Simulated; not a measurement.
# Y4Tl2, r2SCAN: a self-consistent calculation at fixed positions

Program: an electronic-structure code (development build), plane waves with its own PAW datasets. The cell is a known structure type with other elements put in, then strained and with its atoms displaced. It was generated, and needn't be a real material.

## Input

Lengths are in Å, energies in eV and positions fractional. Keys for the starting density, mixing and convergence are left out.

```yaml
crystal:
  lattice:
    - [5.471569, -0.026389, 0.054463]
    - [-2.758638, 4.691753, -0.035533]
    - [0.067678, -0.011911, 6.738566]
  atoms:
    - { symbol: "Y", position: [0.348109, 0.684985, 0.723306] }
    - { symbol: "Y", position: [0.656583, 0.313721, 0.242978] }
    - { symbol: Tl, position: [0.358764, 0.681525, 0.24859] }
    - { symbol: Tl, position: [0.662848, 0.330179, 0.714747] }
    - { symbol: "Y", position: [0.046122, 0.012351, 0.973474] }
    - { symbol: "Y", position: [0.003753, 0.99439, 0.511511] }
kpoints:
  mp_grid: { grid: [4, 4, 3], shift: [0.0, 0.0, 0.5] }
magnetization:
  spin_polarized: false
scf:
  occupations: { method: fermi_dirac }
  lower_state_search: "off"
hamiltonian:
  pseudopotentials: { kind: paw }
  xc: r2scan
basis:
  ecutwfc: 500
```

## Result

- Free energy: -38358.1454 eV per cell, -6393.0242 eV per atom (its zero depends on the PAW datasets)
- Energy extrapolated to zero smearing: -38358.0425 eV per cell
- Valence electrons: 70
- k-points at the start of the run: 26
- Spin: not polarised

Electrons near each atom are the smooth valence density's integral over a sphere (radii in Å: Y 1.40, Tl 1.40). The spheres may overlap, only waves up to 11 Å⁻¹ are summed, and the values aren't ionic charges.

| Atom | Electrons |
|---|---|
| Y 1 | 8.85 |
| Y 2 | 8.80 |
| Tl 3 | 11.45 |
| Tl 4 | 11.47 |
| Y 5 | 8.83 |
| Y 6 | 8.86 |

Long-wave Fourier components of the smooth valence density, as its integral over the cell times exp(-iG·r), in electrons:

| h k l | d, Å | Re | Im |
|---|---|---|---|
| 0 0 1 | 6.737 | -3.65 | 1.83 |
| 1 -1 0 | 4.743 | -2.29 | -1.64 |
| 1 0 0 | 4.703 | -5.04 | -1.53 |
| 0 1 0 | 4.678 | 0.47 | 0.00 |
| 1 -1 1 | 3.913 | 5.58 | 1.01 |
| 1 0 1 | 3.885 | -1.85 | 0.25 |
| 0 1 -1 | 3.849 | -2.25 | -1.38 |
| 1 -1 -1 | 3.844 | -3.30 | -1.88 |
| 0 1 1 | 3.837 | 4.49 | 0.82 |
| 1 0 -1 | 3.829 | 3.95 | -4.80 |
| 0 0 2 | 3.369 | -15.1 | -4.87 |
| 1 -1 2 | 2.771 | 18.4 | 1.43 |
| 1 0 2 | 2.759 | 22.5 | 1.79 |
| 0 1 -2 | 2.738 | 18.7 | -3.61 |

This state isn't known to be the ground state.
